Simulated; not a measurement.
# WP, PBE: a self-consistent calculation at fixed positions

Program: an electronic-structure code (development build), plane waves with its own PAW datasets. The cell is a known structure type with other elements put in, at an estimated volume. It was generated, and needn't be a real material.

## Input

Lengths are in Å, energies in eV and positions fractional. Keys for the starting density, mixing and convergence are left out.

```yaml
crystal:
  lattice:
    - [0.0, 2.582286, 2.582286]
    - [2.582286, 0.0, 2.582286]
    - [2.582286, 2.582286, 0.0]
  atoms:
    - { symbol: W, position: [0.5, 0.5, 0.5] }
    - { symbol: P, position: [0.0, 0.0, 0.0] }
kpoints:
  mp_grid: { grid: [6, 6, 6], shift: [0.0, 0.0, 0.0] }
magnetization:
  spin_polarized: false
scf:
  occupations: { method: fermi_dirac }
  lower_state_search: "off"
hamiltonian:
  pseudopotentials: { kind: paw }
  xc: pbe
basis:
  ecutwfc: 420
```

## Result

- Free energy: -11139.5499 eV per cell, -5569.7749 eV per atom (its zero depends on the PAW datasets)
- Energy extrapolated to zero smearing: -11139.5195 eV per cell
- Valence electrons: 19
- k-points at the start of the run: 16
- Spin: not polarised

Electrons near each atom are the smooth valence density's integral over a sphere (radii in Å: W 1.40, P 1.39). The spheres may overlap, only waves up to 11 Å⁻¹ are summed, and the values aren't ionic charges.

| Atom | Electrons |
|---|---|
| W 1 | 12.28 |
| P 2 | 4.89 |

Long-wave Fourier components of the smooth valence density, as its integral over the cell times exp(-iG·r), in electrons:

| h k l | d, Å | Re | Im |
|---|---|---|---|
| 0 0 1 | 2.982 | -5.49 | 0.00 |
| 0 1 0 | 2.982 | -5.49 | 0.00 |
| 1 0 0 | 2.982 | -5.49 | 0.00 |
| 1 1 1 | 2.982 | -5.49 | 0.00 |
| 0 1 1 | 2.582 | 7.16 | 0.00 |
| 1 0 1 | 2.582 | 7.16 | 0.00 |
| 1 1 0 | 2.582 | 7.16 | 0.00 |
| 0 1 -1 | 1.826 | 3.30 | 0.00 |
| 1 0 -1 | 1.826 | 3.30 | 0.00 |
| 1 1 2 | 1.826 | 3.30 | 0.00 |
| 1 2 1 | 1.826 | 3.30 | 0.00 |
| 1 -1 0 | 1.826 | 3.30 | 0.00 |
| 2 1 1 | 1.826 | 3.30 | 0.00 |
| 0 1 2 | 1.557 | -2.28 | 0.00 |

This state isn't known to be the ground state.
